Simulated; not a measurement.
# Tm2O8Cr2, r2SCAN: a self-consistent calculation at fixed positions

Program: an electronic-structure code (development build), plane waves with its own PAW datasets. The cell is disordered. It was generated, and needn't be a real material.

## Input

Lengths are in Å, energies in eV and positions fractional. Keys for the starting density, mixing and convergence are left out.

```yaml
crystal:
  lattice:
    - [5.697787, 0.298198, -0.832864]
    - [0.204231, 5.857727, 0.402134]
    - [0.144184, -0.21632, 5.089092]
  atoms:
    - { symbol: Tm, position: [0.616729, 0.336165, 0.186084] }
    - { symbol: Tm, position: [0.320001, 0.623589, 0.627095] }
    - { symbol: O, position: [0.833589, 0.593146, 0.73056] }
    - { symbol: O, position: [0.979613, 0.093246, 0.056012] }
    - { symbol: O, position: [0.9955, 0.83179, 0.877933] }
    - { symbol: O, position: [0.686218, 0.858798, 0.581143] }
    - { symbol: O, position: [0.721885, 0.152511, 0.671101] }
    - { symbol: O, position: [0.276361, 0.183004, 0.433522] }
    - { symbol: O, position: [0.696146, 0.84032, 0.953724] }
    - { symbol: O, position: [0.944455, 0.02549, 0.410302] }
    - { symbol: Cr, position: [0.089421, 0.463002, 0.095335] }
    - { symbol: Cr, position: [0.344349, 0.910746, 0.121609] }
kpoints:
  mp_grid: { grid: [3, 3, 4], shift: [0.5, 0.5, 0.5] }
magnetization:
  spin_polarized: false
scf:
  occupations: { method: fermi_dirac }
  lower_state_search: standard
hamiltonian:
  pseudopotentials: { kind: paw }
  xc: r2scan
basis:
  ecutwfc: 500
```

## Result

- Free energy: -37128.5192 eV per cell, -3094.0433 eV per atom (its zero depends on the PAW datasets)
- Energy extrapolated to zero smearing: -37128.0646 eV per cell
- Valence electrons: 122
- k-points at the start of the run: 18
- Spin: not polarised

Electrons near each atom are the smooth valence density's integral over a sphere (radii in Å: Tm 1.40, O 0.95, Cr 1.40). The spheres may overlap, only waves up to 11 Å⁻¹ are summed, and the values aren't ionic charges.

| Atom | Electrons |
|---|---|
| Tm 1 | 20.71 |
| Tm 2 | 20.73 |
| O 3 | 5.41 |
| O 4 | 5.41 |
| O 5 | 5.40 |
| O 6 | 5.31 |
| O 7 | 5.33 |
| O 8 | 5.41 |
| O 9 | 5.37 |
| O 10 | 5.26 |
| Cr 11 | 12.90 |
| Cr 12 | 12.85 |

Long-wave Fourier components of the smooth valence density, as its integral over the cell times exp(-iG·r), in electrons:

| h k l | d, Å | Re | Im |
|---|---|---|---|
| 0 1 0 | 5.854 | -6.27 | 3.70 |
| 1 0 0 | 5.707 | -6.94 | -3.73 |
| 0 0 1 | 5.056 | 8.86 | -7.76 |
| 1 1 0 | 4.260 | 20.2 | 10.2 |
| 1 0 -1 | 4.035 | 8.51 | 0.52 |
| 1 -1 0 | 3.933 | -10.8 | 6.89 |
| 0 1 1 | 3.897 | -27.0 | -8.30 |
| 0 1 -1 | 3.760 | 29.9 | -1.28 |
| 1 0 1 | 3.576 | 8.11 | 11.7 |
| 1 1 -1 | 3.365 | 1.44 | -3.46 |
| 1 -1 -1 | 3.280 | 12.2 | -18.1 |
| 1 1 1 | 3.160 | -17.5 | -9.53 |
| 1 -1 1 | 2.954 | -28.0 | -9.38 |
| 0 2 0 | 2.927 | 3.09 | 5.51 |

This state isn't known to be the ground state.
